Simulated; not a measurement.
# Nb5Pd4P4, PBE: a self-consistent calculation at fixed positions

Program: an electronic-structure code (development build), plane waves with its own PAW datasets. The cell is strained, with displaced atoms. It was generated, and needn't be a real material.

## Input

Lengths are in Å, energies in eV and positions fractional. Keys for the starting density, mixing and convergence are left out.

```yaml
crystal:
  lattice:
    - [-0.085165, 0.047025, 3.532478]
    - [4.963625, -4.950906, 1.578961]
    - [5.043595, 4.945712, -1.820272]
  atoms:
    - { symbol: Nb, position: [0.970486, 0.010118, 0.001605] }
    - { symbol: Nb, position: [0.340676, 0.938759, 0.699226] }
    - { symbol: Nb, position: [0.361446, 0.309954, 0.948538] }
    - { symbol: Nb, position: [0.665364, 0.046275, 0.326583] }
    - { symbol: Nb, position: [0.685601, 0.675843, 0.099984] }
    - { symbol: Pd, position: [0.057913, 0.291782, 0.510041] }
    - { symbol: Pd, position: [0.400342, 0.467771, 0.309737] }
    - { symbol: Pd, position: [0.875891, 0.717869, 0.488363] }
    - { symbol: Pd, position: [0.5997, 0.5291, 0.725423] }
    - { symbol: P, position: [0.260641, 0.788215, 0.303958] }
    - { symbol: P, position: [0.084152, 0.699147, 0.812013] }
    - { symbol: P, position: [0.73343, 0.176874, 0.662048] }
    - { symbol: P, position: [0.902541, 0.29477, 0.162548] }
kpoints:
  mp_grid: { grid: [5, 3, 3], shift: [0.0, 0.5, 0.5] }
magnetization:
  spin_polarized: false
scf:
  occupations: { method: fermi_dirac }
  lower_state_search: "off"
hamiltonian:
  pseudopotentials: { kind: paw }
  xc: pbe
basis:
  ecutwfc: 420
```

## Result

- Free energy: -53680.1717 eV per cell, -4129.2440 eV per atom (its zero depends on the PAW datasets)
- Energy extrapolated to zero smearing: -53680.0863 eV per cell
- Valence electrons: 157
- k-points at the start of the run: 23
- Spin: not polarised

Electrons near each atom are the smooth valence density's integral over a sphere (radii in Å: Nb 1.40, Pd 1.40, P 1.39). The spheres may overlap, only waves up to 11 Å⁻¹ are summed, and the values aren't ionic charges.

| Atom | Electrons |
|---|---|
| Nb 1 | 11.84 |
| Nb 2 | 11.79 |
| Nb 3 | 11.86 |
| Nb 4 | 11.69 |
| Nb 5 | 11.70 |
| Pd 6 | 18.09 |
| Pd 7 | 18.00 |
| Pd 8 | 18.13 |
| Pd 9 | 17.93 |
| P 10 | 5.86 |
| P 11 | 5.68 |
| P 12 | 5.71 |
| P 13 | 5.87 |

Long-wave Fourier components of the smooth valence density, as its integral over the cell times exp(-iG·r), in electrons:

| h k l | d, Å | Re | Im |
|---|---|---|---|
| 0 1 0 | 7.050 | -16.0 | 0.04 |
| 0 0 1 | 7.049 | -18.7 | -1.78 |
| 0 1 1 | 4.999 | 6.77 | -0.51 |
| 0 1 -1 | 4.971 | 9.79 | -2.72 |
| 0 2 0 | 3.525 | 3.25 | 0.14 |
| 0 0 2 | 3.525 | 4.13 | 2.87 |
| 1 0 -1 | 3.379 | -13.1 | -1.77 |
| 1 0 0 | 3.353 | -4.80 | 7.33 |
| 1 1 -1 | 3.298 | -7.81 | -0.24 |
| 1 1 0 | 3.278 | 0.38 | -0.75 |
| 0 2 1 | 3.160 | 8.74 | -0.44 |
| 0 1 2 | 3.160 | 15.9 | -8.18 |
| 0 2 -1 | 3.146 | 10.7 | -4.37 |
| 0 1 -2 | 3.145 | 2.52 | -4.45 |

This state isn't known to be the ground state.
